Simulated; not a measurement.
# EuF2, a composed functional: a self-consistent calculation at fixed positions

Program: an electronic-structure code (development build), plane waves with its own PAW datasets. The cell matches entry 1010395 of the Crystallography Open Database, at 1.025 times its volume per atom.

## Input

Lengths are in Å, energies in eV and positions fractional. Keys for the starting density, mixing and convergence are left out.

```yaml
crystal:
  lattice:
    - [0.0, 2.921879, 2.921879]
    - [2.921879, 0.0, 2.921879]
    - [2.921879, 2.921879, 0.0]
  atoms:
    - { symbol: Eu, position: [0.0, 0.0, 0.0], spin: 7.0 }
    - { symbol: F, position: [0.25, 0.25, 0.25] }
    - { symbol: F, position: [0.75, 0.75, 0.75] }
kpoints:
  mp_grid: { grid: [5, 5, 5], shift: [0, 0, 0] }
magnetization:
  spin_polarized: true
scf:
  occupations: { method: fermi_dirac, width: 0.0415 }
hamiltonian:
  pseudopotentials: { kind: paw }
  xc:
    exchange: hjs_pbesol
    correlation: pbesol
    exx: { coeff: 0.254, omega: 0.231 }
basis:
  ecutwfc: 420
```

## Result

- Free energy: -10305.5137 eV per cell, -3435.1712 eV per atom (its zero depends on the PAW datasets)
- Energy extrapolated to zero smearing: -10305.5137 eV per cell
- Valence electrons: 31
- k-points at the start of the run: 10
- Spin: collinear
- Total spin moment of the cell: about 7.0 μB

Electrons near each atom are the smooth valence density's integral over a sphere (radii in Å: Eu 1.40, F 0.96). The spheres may overlap, only waves up to 11 Å⁻¹ are summed, and the values aren't ionic charges. The spin moments are the program's own, from other spheres that don't overlap.

| Atom | Electrons | Spin moment, μB |
|---|---|---|
| Eu 1 | 14.85 | 6.81 |
| F 2 | 6.75 | 0.00 |
| F 3 | 6.75 | 0.00 |

Long-wave Fourier components of the smooth valence density, as its integral over the cell times exp(-iG·r), in electrons:

| h k l | d, Å | Re | Im |
|---|---|---|---|
| 0 0 1 | 3.374 | 10.9 | 0.00 |
| 0 1 0 | 3.374 | 10.9 | 0.00 |
| 1 0 0 | 3.374 | 10.9 | 0.00 |
| 1 1 1 | 3.374 | 10.9 | 0.00 |
| 0 1 1 | 2.922 | -1.33 | 0.00 |
| 1 0 1 | 2.922 | -1.33 | 0.00 |
| 1 1 0 | 2.922 | -1.33 | 0.00 |
| 0 1 -1 | 2.066 | 14.7 | 0.00 |
| 1 0 -1 | 2.066 | 14.7 | 0.00 |
| 1 1 2 | 2.066 | 14.7 | 0.00 |
| 1 2 1 | 2.066 | 14.7 | 0.00 |
| 1 -1 0 | 2.066 | 14.7 | 0.00 |
| 2 1 1 | 2.066 | 14.7 | 0.00 |
| 1 1 -1 | 1.762 | 4.86 | 0.00 |

This state isn't known to be the ground state.
